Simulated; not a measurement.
# Pt4In2Sr4, PBE: a self-consistent calculation at fixed positions

Program: an electronic-structure code (development build), plane waves with its own PAW datasets. The cell matches entry 7222640 of the Crystallography Open Database, at 1.023 times its volume per atom.

## Input

Lengths are in Å, energies in eV and positions fractional. Keys for the starting density, mixing and convergence are left out.

```yaml
crystal:
  lattice:
    - [5.173492, 3.018038, 0.0]
    - [5.173492, -3.018038, 0.0]
    - [1.906312, 0.0, -8.146809]
  atoms:
    - { symbol: Pt, position: [0.27382, 0.99836, 0.99744] }
    - { symbol: Pt, position: [0.00164, 0.72618, 0.50256] }
    - { symbol: Pt, position: [0.72618, 0.00164, 0.00256] }
    - { symbol: Pt, position: [0.99836, 0.27382, 0.49744] }
    - { symbol: In, position: [0.1312, 0.8688, 0.75] }
    - { symbol: In, position: [0.8688, 0.1312, 0.25] }
    - { symbol: Sr, position: [0.49302, 0.21062, 0.64778] }
    - { symbol: Sr, position: [0.78938, 0.50698, 0.85222] }
    - { symbol: Sr, position: [0.50698, 0.78938, 0.35222] }
    - { symbol: Sr, position: [0.21062, 0.49302, 0.14778] }
kpoints:
  mp_grid: { grid: [4, 4, 3], shift: [0.5, 0.5, 0.5] }
magnetization:
  spin_polarized: false
scf:
  occupations: { method: gaussian, width: 0.0424 }
  lower_state_search: "off"
hamiltonian:
  pseudopotentials: { kind: paw }
  xc: pbe
basis:
  ecutwfc: 420
```

## Result

- Free energy: -75472.7633 eV per cell, -7547.2763 eV per atom (its zero depends on the PAW datasets)
- Energy extrapolated to zero smearing: -75472.7616 eV per cell
- Valence electrons: 138
- k-points at the start of the run: 16
- Spin: not polarised

Electrons near each atom are the smooth valence density's integral over a sphere (radii in Å: Pt 1.40, In 1.40, Sr 1.40). The spheres may overlap, only waves up to 11 Å⁻¹ are summed, and the values aren't ionic charges.

| Atom | Electrons |
|---|---|
| Pt 1 | 16.95 |
| Pt 2 | 16.95 |
| Pt 3 | 16.95 |
| Pt 4 | 16.95 |
| In 5 | 11.59 |
| In 6 | 11.59 |
| Sr 7 | 8.07 |
| Sr 8 | 8.07 |
| Sr 9 | 8.07 |
| Sr 10 | 8.07 |

Long-wave Fourier components of the smooth valence density, as its integral over the cell times exp(-iG·r), in electrons:

| h k l | d, Å | Re | Im |
|---|---|---|---|
| 0 1 0 | 5.178 | 29.2 | 0.00 |
| 1 0 0 | 5.178 | 29.2 | 0.00 |
| 1 1 0 | 5.037 | 4.28 | 0.00 |
| 0 1 1 | 4.622 | 18.0 | 0.00 |
| 1 0 1 | 4.622 | -18.0 | 0.00 |
| 0 1 -1 | 4.155 | 27.4 | 0.00 |
| 1 0 -1 | 4.155 | -27.4 | 0.00 |
| 0 0 2 | 4.073 | 28.5 | 0.00 |
| 1 1 2 | 3.593 | -0.39 | 0.00 |
| 0 1 2 | 3.401 | 1.90 | 0.00 |
| 1 0 2 | 3.401 | 1.90 | 0.00 |
| 0 1 -2 | 3.034 | 18.8 | 0.00 |
| 1 0 -2 | 3.034 | 18.8 | 0.00 |
| 1 -1 0 | 3.018 | -12.0 | 0.00 |

This state isn't known to be the ground state.
